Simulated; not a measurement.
# YbBi, PBEsol with spin-orbit coupling: a self-consistent calculation at fixed positions

Program: an electronic-structure code (development build), plane waves with its own PAW datasets. The cell is a known structure type with other elements put in, then strained and with its atoms displaced. It was generated, and needn't be a real material.

## Input

Lengths are in Å, energies in eV and positions fractional. Keys for the starting density, mixing and convergence are left out.

```yaml
crystal:
  lattice:
    - [-0.005081, 3.035181, 3.006108]
    - [2.966468, 0.018184, 2.982843]
    - [3.012509, 3.057956, -0.027856]
  atoms:
    - { symbol: Yb, position: [0.990697, 0.022094, 0.005862], spin: 1, spin_axis: [0.70178, 0.71237, -0.00649] }
    - { symbol: Bi, position: [0.458187, 0.514436, 0.538725] }
kpoints:
  mp_grid: { grid: [5, 5, 5], shift: [0.5, 0.0, 0.0] }
magnetization:
  noncollinear: true
  spin_orbit: true
scf:
  occupations: { method: fermi_dirac }
hamiltonian:
  pseudopotentials: { kind: paw_fr }
  xc: pbesol
basis:
  ecutwfc: 420
```

## Result

- Free energy: -25976.3984 eV per cell, -12988.1992 eV per atom (its zero depends on the PAW datasets)
- Energy extrapolated to zero smearing: -25976.3193 eV per cell
- Valence electrons: 39
- k-points at the start of the run: 125
- Spin: spinor wavefunctions, with every site's spin moment under 0.01 μB

Electrons near each atom are the smooth valence density's integral over a sphere (radii in Å: Yb 1.40, Bi 1.40). The spheres may overlap, only waves up to 11 Å⁻¹ are summed, and the values aren't ionic charges.

| Atom | Electrons |
|---|---|
| Yb 1 | 22.10 |
| Bi 2 | 13.18 |

Long-wave Fourier components of the smooth valence density, as its integral over the cell times exp(-iG·r), in electrons:

| h k l | d, Å | Re | Im |
|---|---|---|---|
| 0 0 1 | 3.516 | 8.79 | 1.59 |
| 1 0 0 | 3.481 | 8.82 | -1.36 |
| 1 1 1 | 3.472 | 8.43 | -1.42 |
| 0 1 0 | 3.445 | 8.39 | -1.62 |
| 1 0 1 | 3.037 | 24.5 | 0.51 |
| 1 1 0 | 3.008 | 24.2 | 0.05 |
| 0 1 1 | 2.991 | 23.5 | -5.45 |
| 1 1 2 | 2.146 | 17.3 | -3.47 |
| 1 0 -1 | 2.139 | 16.9 | 3.57 |
| 0 1 -1 | 2.139 | 17.5 | -0.55 |
| 2 1 1 | 2.136 | 17.4 | 0.18 |
| 1 -1 0 | 2.117 | 16.8 | 4.12 |
| 1 2 1 | 2.103 | 16.8 | -3.93 |
| 1 0 2 | 1.838 | 7.28 | 0.65 |

This state isn't known to be the ground state.
